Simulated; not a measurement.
# In4Sb4, r2SCAN: a self-consistent calculation at fixed positions

Program: an electronic-structure code (development build), plane waves with its own PAW datasets. The cell is a known structure type with other elements put in, at an estimated volume. It was generated, and needn't be a real material.

## Input

Lengths are in Å, energies in eV and positions fractional. Keys for the starting density, mixing and convergence are left out.

```yaml
crystal:
  lattice:
    - [6.082421, 0.0, 0.0]
    - [0.06582, 6.082064, 0.0]
    - [0.06582, 0.065105, 6.081716]
  atoms:
    - { symbol: In, position: [0.0, 0.0, 0.0] }
    - { symbol: In, position: [0.5, 0.5, 0.0] }
    - { symbol: In, position: [0.0, 0.5, 0.5] }
    - { symbol: In, position: [0.5, 0.0, 0.5] }
    - { symbol: Sb, position: [0.5, 0.5, 0.5] }
    - { symbol: Sb, position: [0.0, 0.0, 0.5] }
    - { symbol: Sb, position: [0.5, 0.0, 0.0] }
    - { symbol: Sb, position: [0.0, 0.5, 0.0] }
kpoints:
  mp_grid: { grid: [3, 3, 3], shift: [0.5, 0.5, 0.5] }
magnetization:
  spin_polarized: false
scf:
  occupations: { method: cold, width: 0.0186 }
  lower_state_search: "off"
hamiltonian:
  pseudopotentials: { kind: paw }
  xc: r2scan
basis:
  ecutwfc: 500
```

## Result

- Free energy: -48444.1931 eV per cell, -6055.5241 eV per atom (its zero depends on the PAW datasets)
- Energy extrapolated to zero smearing: -48444.1929 eV per cell
- Valence electrons: 112
- k-points at the start of the run: 6
- Spin: not polarised

Electrons near each atom are the smooth valence density's integral over a sphere (radii in Å: In 1.40, Sb 1.40). The spheres may overlap, only waves up to 11 Å⁻¹ are summed, and the values aren't ionic charges.

| Atom | Electrons |
|---|---|
| In 1 | 11.38 |
| In 2 | 11.38 |
| In 3 | 11.38 |
| In 4 | 11.38 |
| Sb 5 | 13.10 |
| Sb 6 | 13.10 |
| Sb 7 | 13.10 |
| Sb 8 | 13.10 |

Long-wave Fourier components of the smooth valence density, as its integral over the cell times exp(-iG·r), in electrons:

| h k l | d, Å | Re | Im |
|---|---|---|---|
| 1 1 1 | 3.550 | -5.94 | 0.00 |
| 1 1 -1 | 3.499 | -5.92 | 0.00 |
| 1 -1 1 | 3.499 | -5.92 | 0.00 |
| 1 -1 -1 | 3.499 | -5.92 | 0.00 |
| 0 0 2 | 3.041 | 66.3 | 0.00 |
| 0 2 0 | 3.041 | 66.3 | 0.00 |
| 2 0 0 | 3.041 | 66.3 | 0.00 |
| 2 2 0 | 2.162 | 46.6 | 0.00 |
| 0 2 2 | 2.162 | 46.6 | 0.00 |
| 2 0 2 | 2.162 | 46.6 | 0.00 |
| 0 2 -2 | 2.139 | 46.1 | 0.00 |
| 2 0 -2 | 2.139 | 46.1 | 0.00 |
| 2 -2 0 | 2.139 | 46.1 | 0.00 |

This state isn't known to be the ground state.
